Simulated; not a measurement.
# Y2Ta2O8, a composed functional: a self-consistent calculation at fixed positions

Program: an electronic-structure code (development build), plane waves with its own PAW datasets. The cell is strained, with displaced atoms. It was generated, and needn't be a real material.

## Input

Lengths are in Å, energies in eV and positions fractional. Keys for the starting density, mixing and convergence are left out.

```yaml
crystal:
  lattice:
    - [5.22059, 0.084456, 0.000703]
    - [0.086993, 5.526009, -0.063323]
    - [-0.564741, -0.068135, 5.177362]
  atoms:
    - { symbol: "Y", position: [0.244632, 0.769167, 0.003037] }
    - { symbol: "Y", position: [0.747834, 0.22466, 0.000778] }
    - { symbol: Ta, position: [0.258893, 0.31166, 0.493918] }
    - { symbol: Ta, position: [0.745724, 0.688953, 0.496908] }
    - { symbol: O, position: [0.490784, 0.458185, 0.259891] }
    - { symbol: O, position: [0.015654, 0.456924, 0.728691] }
    - { symbol: O, position: [0.503945, 0.543031, 0.731876] }
    - { symbol: O, position: [0.992346, 0.541502, 0.264466] }
    - { symbol: O, position: [0.086829, 0.070997, 0.255972] }
    - { symbol: O, position: [0.415073, 0.067087, 0.746081] }
    - { symbol: O, position: [0.916464, 0.932, 0.737525] }
    - { symbol: O, position: [0.581532, 0.92388, 0.254221] }
kpoints:
  mp_grid: { grid: [4, 3, 4], shift: [0.0, 0.5, 0.5] }
magnetization:
  spin_polarized: false
scf:
  occupations: { method: fermi_dirac, width: 0.026 }
  lower_state_search: "off"
hamiltonian:
  pseudopotentials: { kind: paw }
  xc: { exchange: r2scan, correlation: pbesol }
basis:
  ecutwfc: 500
```

## Result

- Free energy: -32227.6037 eV per cell, -2685.6336 eV per atom (its zero depends on the PAW datasets)
- Energy extrapolated to zero smearing: -32227.6037 eV per cell
- Valence electrons: 96
- k-points at the start of the run: 24
- Spin: not polarised

Electrons near each atom are the smooth valence density's integral over a sphere (radii in Å: Y 1.40, Ta 1.40, O 0.95). The spheres may overlap, only waves up to 11 Å⁻¹ are summed, and the values aren't ionic charges.

| Atom | Electrons |
|---|---|
| Y 1 | 8.90 |
| Y 2 | 8.88 |
| Ta 3 | 11.55 |
| Ta 4 | 11.52 |
| O 5 | 5.85 |
| O 6 | 5.83 |
| O 7 | 5.83 |
| O 8 | 5.84 |
| O 9 | 5.81 |
| O 10 | 5.77 |
| O 11 | 5.79 |
| O 12 | 5.80 |

Long-wave Fourier components of the smooth valence density, as the integral over the cell of the density times exp(-iG·r), in electrons:

| h k l | d, Å | Re | Im |
|---|---|---|---|
| 0 1 0 | 5.523 | -6.41 | 0.24 |
| 1 0 0 | 5.188 | -0.71 | -0.67 |
| 0 0 1 | 5.176 | -6.41 | -0.78 |
| 1 0 -1 | 3.879 | 0.26 | -0.15 |
| 1 1 0 | 3.838 | -6.30 | 0.61 |
| 0 1 -1 | 3.821 | 8.94 | -0.48 |
| 0 1 1 | 3.734 | 8.94 | 0.29 |
| 1 -1 0 | 3.727 | 6.78 | 0.34 |
| 1 0 1 | 3.482 | 0.20 | 0.01 |
| 1 1 -1 | 3.234 | 26.5 | -0.17 |
| 1 -1 -1 | 3.118 | -25.3 | 0.25 |
| 1 1 1 | 2.951 | 19.4 | 0.55 |
| 1 -1 1 | 2.940 | -20.4 | -0.41 |
| 0 2 0 | 2.761 | 8.36 | -0.11 |

This state isn't known to be the ground state.
